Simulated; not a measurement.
# Zn4Bi6Ca3Cu2, PBEsol: a self-consistent calculation at fixed positions

Program: an electronic-structure code (development build), plane waves with its own PAW datasets. The cell is a crystal's, with a point defect. It was generated, and needn't be a real material.

## Input

Lengths are in Å, energies in eV and positions fractional. Keys for the starting density, mixing and convergence are left out.

```yaml
crystal:
  lattice:
    - [2.252545, 3.90147, 0.000242]
    - [-2.257058, 3.904075, 0.005632]
    - [-0.028584, 0.017985, 23.863297]
  atoms:
    - { symbol: Zn, position: [0.355466, 0.309214, 0.541077] }
    - { symbol: Zn, position: [0.668328, 0.6604, 0.042746] }
    - { symbol: Zn, position: [0.32547, 0.331712, 0.959383] }
    - { symbol: Zn, position: [0.69799, 0.629412, 0.45672] }
    - { symbol: Bi, position: [0.326624, 0.335129, 0.74371] }
    - { symbol: Bi, position: [0.675003, 0.637476, 0.249751] }
    - { symbol: Ca, position: [0.964363, 0.065446, 0.160828] }
    - { symbol: Ca, position: [0.998124, 0.007302, 0.849368] }
    - { symbol: Ca, position: [0.987461, 0.991803, 0.341178] }
    - { symbol: Bi, position: [0.334087, 0.335566, 0.079933] }
    - { symbol: Bi, position: [0.66437, 0.707358, 0.573122] }
    - { symbol: Bi, position: [0.319557, 0.365994, 0.426007] }
    - { symbol: Bi, position: [0.641089, 0.685799, 0.918096] }
    - { symbol: Cu, position: [0.311388, 0.344765, 0.253416] }
    - { symbol: Cu, position: [0.62748, 0.689245, 0.745517] }
kpoints:
  mp_grid: { grid: [5, 5, 1], shift: [0.0, 0.0, 0.5] }
magnetization:
  spin_polarized: false
scf:
  occupations: { method: fermi_dirac }
  lower_state_search: "off"
hamiltonian:
  pseudopotentials: { kind: paw }
  xc: pbesol
basis:
  ecutwfc: 420
```

## Result

- Free energy: -105135.9767 eV per cell, -7009.0651 eV per atom (its zero depends on the PAW datasets)
- Energy extrapolated to zero smearing: -105135.8941 eV per cell
- Valence electrons: 206
- k-points at the start of the run: 13
- Spin: not polarised

Electrons near each atom are the smooth valence density's integral over a sphere (radii in Å: Zn 1.40, Bi 1.40, Ca 1.40, Cu 1.40). The spheres may overlap, only waves up to 11 Å⁻¹ are summed, and the values aren't ionic charges.

| Atom | Electrons |
|---|---|
| Zn 1 | 11.28 |
| Zn 2 | 11.13 |
| Zn 3 | 11.12 |
| Zn 4 | 11.29 |
| Bi 5 | 12.93 |
| Bi 6 | 13.09 |
| Ca 7 | 8.41 |
| Ca 8 | 8.42 |
| Ca 9 | 8.40 |
| Bi 10 | 13.05 |
| Bi 11 | 12.89 |
| Bi 12 | 13.08 |
| Bi 13 | 13.07 |
| Cu 14 | 18.56 |
| Cu 15 | 18.44 |

Long-wave Fourier components of the smooth valence density, as its integral over the cell times exp(-iG·r), in electrons:

| h k l | d, Å | Re | Im |
|---|---|---|---|
| 0 0 1 | 23.863 | 3.53 | -8.86 |
| 0 0 2 | 11.932 | -4.25 | 7.93 |
| 0 0 3 | 7.954 | -7.84 | -0.19 |
| 0 0 4 | 5.966 | 46.1 | -2.49 |
| 0 0 5 | 4.773 | -8.89 | 5.70 |
| 0 0 6 | 3.977 | -72.8 | -8.54 |
| 0 1 0 | 3.907 | -45.3 | -1.45 |
| 1 0 0 | 3.903 | -45.2 | -1.25 |
| 1 1 0 | 3.903 | -44.1 | -1.47 |
| 0 1 1 | 3.857 | -16.9 | 1.13 |
| 0 1 -1 | 3.854 | 26.3 | -3.91 |
| 1 1 1 | 3.853 | 22.7 | -9.56 |
| 1 0 -1 | 3.852 | 16.8 | 11.3 |
| 1 0 1 | 3.851 | -11.5 | -13.5 |

This state isn't known to be the ground state.
